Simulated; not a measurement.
# Ba2F2Zn2Sb2, a composed functional: a self-consistent calculation at fixed positions

Program: an electronic-structure code (development build), plane waves with its own PAW datasets. The cell is strained, with displaced atoms. It was generated, and needn't be a real material.

## Input

Lengths are in Å, energies in eV and positions fractional. Keys for the starting density, mixing and convergence are left out.

```yaml
crystal:
  lattice:
    - [4.540142, -0.209314, -0.13578]
    - [-0.209314, 4.559757, -0.085454]
    - [-0.299161, -0.188278, 10.093419]
  atoms:
    - { symbol: Ba, position: [0.705456, 0.723988, 0.372107] }
    - { symbol: Ba, position: [0.267037, 0.214866, 0.621141] }
    - { symbol: F, position: [0.23525, 0.714897, 0.512944] }
    - { symbol: F, position: [0.828664, 0.32406, 0.512981] }
    - { symbol: Zn, position: [0.21862, 0.715768, 0.995819] }
    - { symbol: Zn, position: [0.691578, 0.20806, 0.991768] }
    - { symbol: Sb, position: [0.216137, 0.199028, 0.176075] }
    - { symbol: Sb, position: [0.786617, 0.761617, 0.860734] }
kpoints:
  mp_grid: { grid: [4, 4, 2], shift: [0.0, 0.5, 0.5] }
magnetization:
  spin_polarized: false
scf:
  occupations: { method: fermi_dirac }
  lower_state_search: "off"
hamiltonian:
  pseudopotentials: { kind: paw }
  xc: { exchange: r2scan, correlation: pbe }
basis:
  ecutwfc: 500
```

## Result

- Free energy: -33203.3996 eV per cell, -4150.4249 eV per atom (its zero depends on the PAW datasets)
- Energy extrapolated to zero smearing: -33203.3994 eV per cell
- Valence electrons: 88
- k-points at the start of the run: 16
- Spin: not polarised

Electrons near each atom are the smooth valence density's integral over a sphere (radii in Å: Ba 1.40, F 0.96, Zn 1.40, Sb 1.40). The spheres may overlap, only waves up to 11 Å⁻¹ are summed, and the values aren't ionic charges.

| Atom | Electrons |
|---|---|
| Ba 1 | 7.35 |
| Ba 2 | 7.39 |
| F 3 | 6.77 |
| F 4 | 6.79 |
| Zn 5 | 11.20 |
| Zn 6 | 11.11 |
| Sb 7 | 13.11 |
| Sb 8 | 13.30 |

Long-wave Fourier components of the smooth valence density, as its integral over the cell times exp(-iG·r), in electrons:

| h k l | d, Å | Re | Im |
|---|---|---|---|
| 0 0 1 | 10.074 | 12.3 | -0.09 |
| 0 0 2 | 5.037 | 23.9 | 1.69 |
| 0 1 0 | 4.542 | 1.04 | 1.27 |
| 1 0 0 | 4.519 | 4.87 | -1.48 |
| 1 0 -1 | 4.223 | 10.1 | 1.99 |
| 0 1 -1 | 4.207 | 17.1 | 3.50 |
| 0 1 1 | 4.078 | -3.97 | 0.74 |
| 1 0 1 | 4.031 | -11.9 | 3.27 |
| 1 0 -2 | 3.473 | 26.6 | 3.55 |
| 0 1 -2 | 3.445 | 19.7 | 6.75 |
| 1 -1 0 | 3.365 | -2.08 | -3.32 |
| 0 0 3 | 3.358 | -5.93 | 11.8 |
| 0 1 2 | 3.306 | -29.4 | 1.54 |
| 1 0 2 | 3.264 | -24.4 | 1.54 |

This state isn't known to be the ground state.
